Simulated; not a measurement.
# Ga4Lu4S8, a composed functional: a self-consistent calculation at fixed positions

Program: an electronic-structure code (development build), plane waves with its own PAW datasets. The cell is a known structure type with other elements put in, at an estimated volume. It was generated, and needn't be a real material.

## Input

Lengths are in Å, energies in eV and positions fractional. Keys for the starting density, mixing and convergence are left out.

```yaml
crystal:
  lattice:
    - [6.956427, 0.0, 0.0]
    - [0.0, 8.397846, 0.0]
    - [0.0, 0.0, 6.640503]
  atoms:
    - { symbol: Ga, position: [0.07347, 0.87402, 0.62281] }
    - { symbol: Ga, position: [0.92653, 0.12598, 0.12281] }
    - { symbol: Ga, position: [0.42653, 0.37402, 0.12281] }
    - { symbol: Ga, position: [0.57347, 0.62598, 0.62281] }
    - { symbol: Lu, position: [0.417, 0.877, 0.116] }
    - { symbol: Lu, position: [0.583, 0.123, 0.616] }
    - { symbol: Lu, position: [0.083, 0.377, 0.616] }
    - { symbol: Lu, position: [0.917, 0.623, 0.116] }
    - { symbol: S, position: [0.0662, 0.8836, 0.9894] }
    - { symbol: S, position: [0.9338, 0.1164, 0.4894] }
    - { symbol: S, position: [0.4338, 0.3836, 0.4894] }
    - { symbol: S, position: [0.5662, 0.6164, 0.9894] }
    - { symbol: S, position: [0.9056, 0.6367, 0.508] }
    - { symbol: S, position: [0.0944, 0.3633, 0.008] }
    - { symbol: S, position: [0.5944, 0.1367, 0.008] }
    - { symbol: S, position: [0.4056, 0.8633, 0.508] }
kpoints:
  mp_grid: { grid: [3, 2, 3], shift: [0.0, 0.0, 0.5] }
magnetization:
  spin_polarized: false
scf:
  occupations: { method: fermi_dirac }
  lower_state_search: "off"
hamiltonian:
  pseudopotentials: { kind: paw }
  xc: { exchange: { slater: 0.38, pbe: 0.62 }, correlation: pbe }
basis:
  ecutwfc: 420
```

## Result

- Free energy: -80483.2894 eV per cell, -5030.2056 eV per atom (its zero depends on the PAW datasets)
- Energy extrapolated to zero smearing: -80483.1700 eV per cell
- Valence electrons: 200
- k-points at the start of the run: 8
- Spin: not polarised

Electrons near each atom are the smooth valence density's integral over a sphere (radii in Å: Ga 1.40, Lu 1.40, S 1.32). The spheres may overlap, only waves up to 11 Å⁻¹ are summed, and the values aren't ionic charges.

| Atom | Electrons |
|---|---|
| Ga 1 | 12.08 |
| Ga 2 | 12.08 |
| Ga 3 | 12.08 |
| Ga 4 | 12.08 |
| Lu 5 | 22.95 |
| Lu 6 | 22.95 |
| Lu 7 | 22.95 |
| Lu 8 | 22.95 |
| S 9 | 5.46 |
| S 10 | 5.46 |
| S 11 | 5.46 |
| S 12 | 5.46 |
| S 13 | 5.42 |
| S 14 | 5.42 |
| S 15 | 5.42 |
| S 16 | 5.42 |

Long-wave Fourier components of the smooth valence density, as its integral over the cell times exp(-iG·r), in electrons:

| h k l | d, Å | Re | Im |
|---|---|---|---|
| 1 1 0 | 5.357 | -22.6 | 0.00 |
| 1 -1 0 | 5.357 | -22.6 | 0.00 |
| 0 1 1 | 5.209 | 16.2 | 20.2 |
| 0 1 -1 | 5.209 | -16.2 | 20.2 |
| 0 2 0 | 4.199 | 0.81 | 0.00 |
| 1 1 1 | 4.170 | -9.30 | -10.8 |
| 1 1 -1 | 4.170 | 9.30 | -10.8 |
| 1 -1 1 | 4.170 | -9.30 | -10.8 |
| 1 -1 -1 | 4.170 | 9.30 | -10.8 |
| 1 2 0 | 3.595 | 68.2 | 0.00 |
| 1 -2 0 | 3.595 | -68.2 | 0.00 |
| 2 0 0 | 3.478 | 74.7 | 0.00 |
| 0 0 2 | 3.320 | 34.0 | -110 |
| 2 1 0 | 3.213 | -24.0 | 0.00 |

This state isn't known to be the ground state.
